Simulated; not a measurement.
# YSi2Pt2, r2SCAN: a self-consistent calculation at fixed positions

Program: an electronic-structure code (development build), plane waves with its own PAW datasets. The cell is strained, with displaced atoms. It was generated, and needn't be a real material.

## Input

Lengths are in Å, energies in eV and positions fractional. Keys for the starting density, mixing and convergence are left out.

```yaml
crystal:
  lattice:
    - [0.0245, 4.06202, 0.040209]
    - [4.011819, 0.0245, 0.032227]
    - [1.980153, 1.99584, -4.766809]
  atoms:
    - { symbol: "Y", position: [0.99534, 0.012681, 0.992699] }
    - { symbol: Si, position: [0.372075, 0.366213, 0.253124] }
    - { symbol: Si, position: [0.61407, 0.63168, 0.757724] }
    - { symbol: Pt, position: [0.761967, 0.241993, 0.483797] }
    - { symbol: Pt, position: [0.26909, 0.748719, 0.501718] }
kpoints:
  mp_grid: { grid: [5, 5, 4], shift: [0.5, 0.0, 0.5] }
magnetization:
  spin_polarized: false
scf:
  occupations: { method: methfessel_paxton, width: 0.0212 }
  lower_state_search: "off"
hamiltonian:
  pseudopotentials: { kind: paw }
  xc: r2scan
basis:
  ecutwfc: 500
```

## Result

- Free energy: -30216.2195 eV per cell, -6043.2439 eV per atom (its zero depends on the PAW datasets)
- Energy extrapolated to zero smearing: -30216.2194 eV per cell
- Valence electrons: 55
- k-points at the start of the run: 50
- Spin: not polarised

Electrons near each atom are the smooth valence density's integral over a sphere (radii in Å: Y 1.40, Si 1.40, Pt 1.40). The spheres may overlap, only waves up to 11 Å⁻¹ are summed, and the values aren't ionic charges.

| Atom | Electrons |
|---|---|
| Y 1 | 8.94 |
| Si 2 | 4.35 |
| Si 3 | 4.18 |
| Pt 4 | 17.57 |
| Pt 5 | 17.58 |

Long-wave Fourier components of the smooth valence density, as the integral over the cell of the density times exp(-iG·r), in electrons:

| h k l | d, Å | Re | Im |
|---|---|---|---|
| 0 0 1 | 4.802 | -21.2 | -0.98 |
| 1 0 0 | 3.767 | 3.38 | 0.14 |
| 0 1 0 | 3.722 | 4.66 | -0.53 |
| 1 0 1 | 3.714 | 6.05 | 0.37 |
| 0 1 1 | 3.681 | 1.84 | -0.30 |
| 1 1 1 | 2.871 | -14.0 | 0.50 |
| 1 -1 0 | 2.837 | -13.9 | 3.26 |
| 1 0 -1 | 2.538 | 4.37 | 0.08 |
| 0 1 -1 | 2.522 | 5.60 | -0.51 |
| 1 1 0 | 2.492 | 21.8 | -1.43 |
| 1 0 2 | 2.490 | 2.37 | 0.50 |
| 0 1 2 | 2.483 | 7.07 | 0.29 |
| 1 -1 -1 | 2.445 | 21.1 | -2.74 |
| 1 -1 1 | 2.440 | 21.1 | -0.83 |

This state isn't known to be the ground state.
